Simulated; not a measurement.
# AsBO4, PBE: a self-consistent calculation at fixed positions

Program: an electronic-structure code (development build), plane waves with its own PAW datasets. The cell is disordered. It was generated, and needn't be a real material.

## Input

Lengths are in Å, energies in eV and positions fractional. Keys for the starting density, mixing and convergence are left out.

```yaml
crystal:
  lattice:
    - [4.562724, 0.420433, -0.572769]
    - [-0.379003, 3.557099, 0.043118]
    - [0.713991, -0.304368, 4.51625]
  atoms:
    - { symbol: As, position: [0.657945, 0.922834, 0.57858] }
    - { symbol: B, position: [0.058383, 0.439072, 0.68943] }
    - { symbol: O, position: [0.385647, 0.390136, 0.329237] }
    - { symbol: O, position: [0.861258, 0.539852, 0.138394] }
    - { symbol: O, position: [0.159224, 0.891394, 0.365519] }
    - { symbol: O, position: [0.477979, 0.452126, 0.906476] }
kpoints:
  mp_grid: { grid: [4, 5, 4], shift: [0.0, 0.5, 0.0] }
magnetization:
  spin_polarized: false
scf:
  occupations: { method: fermi_dirac }
hamiltonian:
  pseudopotentials: { kind: paw }
  xc: pbe
basis:
  ecutwfc: 420
```

## Result

- Free energy: -7263.9652 eV per cell, -1210.6609 eV per atom (its zero depends on the PAW datasets)
- Energy extrapolated to zero smearing: -7263.8946 eV per cell
- Valence electrons: 42
- k-points at the start of the run: 42
- Spin: not polarised

Electrons near each atom are the smooth valence density's integral over a sphere (radii in Å: As 1.40, B 1.15, O 0.95). The spheres may overlap, only waves up to 11 Å⁻¹ are summed, and the values aren't ionic charges.

| Atom | Electrons |
|---|---|
| As 1 | 13.34 |
| B 2 | 1.93 |
| O 3 | 5.26 |
| O 4 | 5.23 |
| O 5 | 5.25 |
| O 6 | 5.28 |

Long-wave Fourier components of the smooth valence density, as its integral over the cell times exp(-iG·r), in electrons:

| h k l | d, Å | Re | Im |
|---|---|---|---|
| 1 0 0 | 4.616 | -7.71 | 4.97 |
| 0 0 1 | 4.570 | -9.51 | -2.10 |
| 0 1 0 | 3.568 | -0.87 | 4.21 |
| 1 0 1 | 3.288 | -3.50 | -7.03 |
| 1 0 -1 | 3.208 | 8.79 | 3.33 |
| 0 1 -1 | 2.913 | -13.1 | -8.99 |
| 1 -1 0 | 2.842 | 4.36 | 1.71 |
| 1 1 0 | 2.804 | -4.20 | 6.56 |
| 0 1 1 | 2.721 | -13.8 | -0.17 |
| 1 -1 1 | 2.494 | -7.94 | -8.54 |
| 1 1 -1 | 2.434 | 7.11 | -1.51 |
| 1 1 1 | 2.348 | 2.69 | -7.51 |
| 1 -1 -1 | 2.340 | 10.1 | -7.08 |
| 2 0 0 | 2.308 | -1.06 | -3.08 |

This state isn't known to be the ground state.
